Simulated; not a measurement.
# Ru4Se7, a composed functional: a self-consistent calculation at fixed positions

Program: an electronic-structure code (development build), plane waves with its own PAW datasets. The cell is a crystal's, with a point defect. It was generated, and needn't be a real material.

## Input

Lengths are in Å, energies in eV and positions fractional. Keys for the starting density, mixing and convergence are left out.

```yaml
crystal:
  lattice:
    - [6.019314, 0.043341, 0.076426]
    - [0.043341, 6.065127, -0.05079]
    - [0.076426, -0.05079, 5.790113]
  atoms:
    - { symbol: Ru, position: [0.992056, 0.951923, 0.965761] }
    - { symbol: Ru, position: [0.475329, 0.000807, 0.47841] }
    - { symbol: Ru, position: [0.525084, 0.539389, 0.984227] }
    - { symbol: Ru, position: [0.00897, 0.515238, 0.51615] }
    - { symbol: Se, position: [0.375459, 0.366058, 0.426804] }
    - { symbol: Se, position: [0.127635, 0.625165, 0.919945] }
    - { symbol: Se, position: [0.889578, 0.130817, 0.623989] }
    - { symbol: Se, position: [0.646381, 0.875842, 0.092936] }
    - { symbol: Se, position: [0.601224, 0.590802, 0.611757] }
    - { symbol: Se, position: [0.884821, 0.376604, 0.10041] }
    - { symbol: Se, position: [0.125133, 0.913493, 0.399247] }
kpoints:
  mp_grid: { grid: [3, 3, 3], shift: [0.5, 0.5, 0.0] }
magnetization:
  spin_polarized: false
scf:
  occupations: { method: fermi_dirac }
  lower_state_search: "off"
hamiltonian:
  pseudopotentials: { kind: paw }
  xc: { exchange: r2scan, correlation: pbe }
total_charge: 1
basis:
  ecutwfc: 500
```

## Result

- Free energy: -61916.0336 eV per cell, -5628.7303 eV per atom (its zero depends on the PAW datasets)
- Energy extrapolated to zero smearing: -61915.9512 eV per cell
- Valence electrons: 175
- k-points at the start of the run: 14
- Spin: not polarised

Electrons near each atom are the smooth valence density's integral over a sphere (radii in Å: Ru 1.40, Se 1.40). The spheres may overlap, only waves up to 11 Å⁻¹ are summed, and the values aren't ionic charges.

| Atom | Electrons |
|---|---|
| Ru 1 | 15.54 |
| Ru 2 | 15.24 |
| Ru 3 | 15.40 |
| Ru 4 | 15.16 |
| Se 5 | 15.44 |
| Se 6 | 15.57 |
| Se 7 | 15.28 |
| Se 8 | 15.36 |
| Se 9 | 15.50 |
| Se 10 | 15.14 |
| Se 11 | 15.37 |

Long-wave Fourier components of the smooth valence density, as its integral over the cell times exp(-iG·r), in electrons:

| h k l | d, Å | Re | Im |
|---|---|---|---|
| 0 1 0 | 6.064 | -9.93 | 13.1 |
| 1 0 0 | 6.017 | 11.8 | 7.99 |
| 0 0 1 | 5.788 | -9.59 | -1.11 |
| 1 1 0 | 4.303 | 14.2 | -2.72 |
| 1 -1 0 | 4.240 | 5.05 | 8.06 |
| 1 0 1 | 4.227 | 4.99 | 22.5 |
| 0 1 -1 | 4.224 | -3.07 | 27.6 |
| 0 1 1 | 4.151 | -11.4 | 9.12 |
| 1 0 -1 | 4.118 | 15.9 | 9.97 |
| 1 -1 1 | 3.471 | -6.23 | 18.3 |
| 1 1 1 | 3.464 | 10.0 | 17.7 |
| 1 1 -1 | 3.443 | 11.5 | -12.2 |
| 1 -1 -1 | 3.372 | 9.29 | 7.57 |
| 0 2 0 | 3.032 | 43.8 | 9.51 |

This state isn't known to be the ground state.
